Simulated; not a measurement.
# AgNMn3, revPBE: a self-consistent calculation at fixed positions

Program: an electronic-structure code (development build), plane waves with its own PAW datasets. The cell matches entry 1509463 of the Crystallography Open Database, at 1.003 times its volume per atom.

## Input

Lengths are in Å, energies in eV and positions fractional. Keys for the starting density, mixing and convergence are left out.

```yaml
crystal:
  lattice:
    - [4.023467, 0.0, 0.0]
    - [0.0, 4.023467, 0.0]
    - [0.0, 0.0, 4.023467]
  atoms:
    - { symbol: Ag, position: [0.0, 0.0, 0.0] }
    - { symbol: "N", position: [0.5, 0.5, 0.5] }
    - { symbol: Mn, position: [0.0, 0.5, 0.5] }
    - { symbol: Mn, position: [0.5, 0.0, 0.5] }
    - { symbol: Mn, position: [0.5, 0.5, 0.0] }
kpoints:
  mp_grid: { grid: [5, 5, 5], shift: [0.5, 0.5, 0.5] }
magnetization:
  spin_polarized: false
scf:
  occupations: { method: fermi_dirac, width: 0.0784 }
  lower_state_search: "off"
hamiltonian:
  pseudopotentials: { kind: paw }
  xc: revpbe
basis:
  ecutwfc: 420
```

## Result

- Free energy: -19686.2467 eV per cell, -3937.2493 eV per atom (its zero depends on the PAW datasets)
- Energy extrapolated to zero smearing: -19686.1471 eV per cell
- Valence electrons: 69
- k-points at the start of the run: 10
- Spin: not polarised

Electrons near each atom are the smooth valence density's integral over a sphere (radii in Å: Ag 1.40, N 1.02, Mn 1.40). The spheres may overlap, only waves up to 11 Å⁻¹ are summed, and the values aren't ionic charges.

| Atom | Electrons |
|---|---|
| Ag 1 | 18.17 |
| N 2 | 5.00 |
| Mn 3 | 14.63 |
| Mn 4 | 14.63 |
| Mn 5 | 14.63 |

Long-wave Fourier components of the smooth valence density, as its integral over the cell times exp(-iG·r), in electrons:

| h k l | d, Å | Re | Im |
|---|---|---|---|
| 0 0 1 | 4.024 | -0.99 | 0.00 |
| 0 1 0 | 4.024 | -0.99 | 0.00 |
| 1 0 0 | 4.024 | -0.99 | 0.00 |
| 0 1 1 | 2.845 | 5.23 | 0.00 |
| 0 1 -1 | 2.845 | 5.23 | 0.00 |
| 1 0 1 | 2.845 | 5.23 | 0.00 |
| 1 0 -1 | 2.845 | 5.23 | 0.00 |
| 1 1 0 | 2.845 | 5.23 | 0.00 |
| 1 -1 0 | 2.845 | 5.23 | 0.00 |
| 1 1 1 | 2.323 | 33.2 | 0.00 |
| 1 1 -1 | 2.323 | 33.2 | 0.00 |
| 1 -1 1 | 2.323 | 33.2 | 0.00 |
| 1 -1 -1 | 2.323 | 33.2 | 0.00 |
| 0 0 2 | 2.012 | 33.0 | 0.00 |

This state isn't known to be the ground state.
